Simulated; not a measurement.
# Cl8Ag2Au2Si, LDA: a self-consistent calculation at fixed positions

Program: an electronic-structure code (development build), plane waves with its own PAW datasets. The cell is a crystal's, with a point defect. It was generated, and needn't be a real material.

## Input

Lengths are in Å, energies in eV and positions fractional. Keys for the starting density, mixing and convergence are left out.

```yaml
crystal:
  lattice:
    - [0.00709, 4.106293, 0.035433]
    - [2.969417, -2.000259, 5.75059]
    - [10.721161, 2.023121, -6.254234]
  atoms:
    - { symbol: Cl, position: [0.317695, 0.138579, 0.146744] }
    - { symbol: Cl, position: [0.814437, 0.361909, 0.351186] }
    - { symbol: Cl, position: [0.704229, 0.866627, 0.853983] }
    - { symbol: Cl, position: [0.152015, 0.610191, 0.645766] }
    - { symbol: Cl, position: [0.228152, 0.335013, 0.917902] }
    - { symbol: Cl, position: [0.308794, 0.172592, 0.595532] }
    - { symbol: Cl, position: [0.750532, 0.670383, 0.08795] }
    - { symbol: Cl, position: [0.693625, 0.837884, 0.406438] }
    - { symbol: Ag, position: [0.734037, 0.251019, 0.749074] }
    - { symbol: Ag, position: [0.277436, 0.753556, 0.254659] }
    - { symbol: Au, position: [0.033079, 0.016893, 0.001853] }
    - { symbol: Au, position: [0.492733, 0.505064, 0.504048] }
    - { symbol: Si, position: [0.263632, 0.048397, 0.401379] }
kpoints:
  mp_grid: { grid: [5, 3, 2], shift: [0.5, 0.0, 0.0] }
magnetization:
  spin_polarized: false
scf:
  occupations: { method: fermi_dirac, width: 0.0634 }
  lower_state_search: "off"
hamiltonian:
  pseudopotentials: { kind: paw }
  xc: lda
basis:
  ecutwfc: 420
```

## Result

- Free energy: -49608.7206 eV per cell, -3816.0554 eV per atom (its zero depends on the PAW datasets)
- Energy extrapolated to zero smearing: -49608.6793 eV per cell
- Valence electrons: 136
- k-points at the start of the run: 16
- Spin: not polarised

Electrons near each atom are the smooth valence density's integral over a sphere (radii in Å: Cl 1.28, Ag 1.40, Au 1.40, Si 1.40). The spheres may overlap, only waves up to 11 Å⁻¹ are summed, and the values aren't ionic charges.

| Atom | Electrons |
|---|---|
| Cl 1 | 6.17 |
| Cl 2 | 6.15 |
| Cl 3 | 6.08 |
| Cl 4 | 6.20 |
| Cl 5 | 6.10 |
| Cl 6 | 6.16 |
| Cl 7 | 6.05 |
| Cl 8 | 6.24 |
| Ag 9 | 17.76 |
| Ag 10 | 17.83 |
| Au 11 | 17.79 |
| Au 12 | 17.90 |
| Si 13 | 2.88 |

Long-wave Fourier components of the smooth valence density, as its integral over the cell times exp(-iG·r), in electrons:

| h k l | d, Å | Re | Im |
|---|---|---|---|
| 0 0 1 | 12.400 | -3.03 | -2.00 |
| 0 1 0 | 6.479 | 2.18 | -3.08 |
| 0 0 2 | 6.200 | 3.96 | 1.75 |
| 0 1 -1 | 5.873 | 0.39 | 1.60 |
| 0 1 1 | 5.621 | 60.3 | -4.63 |
| 0 1 -2 | 4.604 | 1.22 | -4.50 |
| 0 1 2 | 4.364 | -1.73 | 2.07 |
| 0 0 3 | 4.133 | 3.85 | -0.82 |
| 1 0 0 | 3.897 | -5.80 | -4.23 |
| 1 0 1 | 3.872 | 5.34 | 1.35 |
| 1 -1 1 | 3.856 | 5.45 | -0.84 |
| 1 -1 0 | 3.842 | 7.84 | -0.92 |
| 1 0 -1 | 3.580 | 45.4 | -2.63 |
| 0 1 -3 | 3.572 | 35.5 | 1.06 |

This state isn't known to be the ground state.
